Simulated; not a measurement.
# Ga4Rh4, revPBE: a self-consistent calculation at fixed positions

Program: an electronic-structure code (development build), plane waves with its own PAW datasets. The cell is strained, with displaced atoms. It was generated, and needn't be a real material.

## Input

Lengths are in Å, energies in eV and positions fractional. Keys for the starting density, mixing and convergence are left out.

```yaml
crystal:
  lattice:
    - [3.158368, -0.076462, -3.218416]
    - [-0.006547, 6.180793, 0.146377]
    - [2.977026, 0.069915, 3.037074]
  atoms:
    - { symbol: Ga, position: [0.007988, 0.014512, 0.05043] }
    - { symbol: Ga, position: [0.004219, 0.535067, 0.0623] }
    - { symbol: Ga, position: [0.500304, 0.011492, 0.468887] }
    - { symbol: Ga, position: [0.510557, 0.537073, 0.438678] }
    - { symbol: Rh, position: [0.941954, 0.267347, 0.550551] }
    - { symbol: Rh, position: [0.004897, 0.782526, 0.590538] }
    - { symbol: Rh, position: [0.498702, 0.261353, 0.954666] }
    - { symbol: Rh, position: [0.495284, 0.72503, 0.002987] }
kpoints:
  mp_grid: { grid: [4, 3, 4], shift: [0.5, 0.5, 0.5] }
magnetization:
  spin_polarized: false
scf:
  occupations: { method: fermi_dirac }
  lower_state_search: "off"
hamiltonian:
  pseudopotentials: { kind: paw }
  xc: revpbe
basis:
  ecutwfc: 420
```

## Result

- Free energy: -40784.1775 eV per cell, -5098.0222 eV per atom (its zero depends on the PAW datasets)
- Energy extrapolated to zero smearing: -40784.1192 eV per cell
- Valence electrons: 120
- k-points at the start of the run: 24
- Spin: not polarised

Electrons near each atom are the smooth valence density's integral over a sphere (radii in Å: Ga 1.40, Rh 1.40). The spheres may overlap, only waves up to 11 Å⁻¹ are summed, and the values aren't ionic charges.

| Atom | Electrons |
|---|---|
| Ga 1 | 12.15 |
| Ga 2 | 12.27 |
| Ga 3 | 12.17 |
| Ga 4 | 12.49 |
| Rh 5 | 16.32 |
| Rh 6 | 16.37 |
| Rh 7 | 16.28 |
| Rh 8 | 16.55 |

Long-wave Fourier components of the smooth valence density, as the integral over the cell of the density times exp(-iG·r), in electrons:

| h k l | d, Å | Re | Im |
|---|---|---|---|
| 0 1 0 | 6.176 | -1.51 | 2.96 |
| 1 0 0 | 4.506 | -0.91 | 3.87 |
| 0 0 1 | 4.250 | 1.91 | 1.54 |
| 1 -1 0 | 3.701 | -0.89 | -1.82 |
| 1 1 0 | 3.583 | 8.84 | -0.91 |
| 0 1 1 | 3.555 | -1.64 | 4.61 |
| 0 1 -1 | 3.450 | -6.07 | -1.46 |
| 1 0 -1 | 3.121 | -4.90 | -10.4 |
| 0 2 0 | 3.088 | -7.47 | -6.22 |
| 1 0 1 | 3.064 | -6.67 | 0.04 |
| 1 -1 -1 | 2.840 | 0.38 | -0.45 |
| 1 -1 1 | 2.745 | 11.2 | -2.97 |
| 1 1 1 | 2.744 | -6.36 | 4.52 |
| 1 1 -1 | 2.734 | 4.91 | 1.99 |

This state isn't known to be the ground state.
